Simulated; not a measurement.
# Ge2Mo2Au2, BLYP: a self-consistent calculation at fixed positions

Program: an electronic-structure code (development build), plane waves with its own PAW datasets. The cell is a known structure type with other elements put in, at an estimated volume. It was generated, and needn't be a real material.

## Input

Lengths are in Å, energies in eV and positions fractional. Keys for the starting density, mixing and convergence are left out.

```yaml
crystal:
  lattice:
    - [4.02754, 0.0, 0.0]
    - [-2.01377, 3.487955, 0.0]
    - [0.0, 0.0, 7.087644]
  atoms:
    - { symbol: Ge, position: [0.3333, 0.6667, 0.775] }
    - { symbol: Ge, position: [0.6666, 0.3333, 0.275] }
    - { symbol: Mo, position: [0.0, 0.0, 0.0] }
    - { symbol: Mo, position: [0.0, 0.0, 0.5] }
    - { symbol: Au, position: [0.3333, 0.6667, 0.234] }
    - { symbol: Au, position: [0.6666, 0.3333, 0.734] }
kpoints:
  mp_grid: { grid: [5, 5, 3], shift: [0.0, 0.0, 0.0] }
magnetization:
  spin_polarized: false
scf:
  occupations: { method: fermi_dirac }
  lower_state_search: "off"
hamiltonian:
  pseudopotentials: { kind: paw }
  xc: blyp
basis:
  ecutwfc: 420
```

## Result

- Free energy: -44896.1651 eV per cell, -7482.6942 eV per atom (its zero depends on the PAW datasets)
- Energy extrapolated to zero smearing: -44896.0801 eV per cell
- Valence electrons: 94
- k-points at the start of the run: 24
- Spin: not polarised

Electrons near each atom are the smooth valence density's integral over a sphere (radii in Å: Ge 1.40, Mo 1.40, Au 1.40). The spheres may overlap, only waves up to 11 Å⁻¹ are summed, and the values aren't ionic charges.

| Atom | Electrons |
|---|---|
| Ge 1 | 13.66 |
| Ge 2 | 13.66 |
| Mo 3 | 12.46 |
| Mo 4 | 12.46 |
| Au 5 | 18.34 |
| Au 6 | 18.34 |

Long-wave Fourier components of the smooth valence density, as its integral over the cell times exp(-iG·r), in electrons:

| h k l | d, Å | Re | Im |
|---|---|---|---|
| 0 0 2 | 3.544 | -28.0 | 1.26 |
| 0 1 0 | 3.488 | -5.89 | 0.00 |
| 1 0 0 | 3.488 | -5.91 | -0.01 |
| 1 -1 0 | 3.488 | -5.91 | -0.01 |
| 0 1 1 | 3.130 | 3.94 | 4.81 |
| 0 1 -1 | 3.130 | -3.94 | 4.81 |
| 1 0 1 | 3.130 | -3.94 | -4.81 |
| 1 0 -1 | 3.130 | 3.94 | -4.81 |
| 1 -1 1 | 3.130 | 3.94 | 4.81 |
| 1 -1 -1 | 3.130 | -3.94 | 4.81 |
| 0 1 2 | 2.486 | 29.9 | -0.74 |
| 0 1 -2 | 2.486 | 29.9 | 0.74 |
| 1 0 2 | 2.486 | 29.9 | -0.74 |
| 1 0 -2 | 2.486 | 29.9 | 0.75 |

This state isn't known to be the ground state.
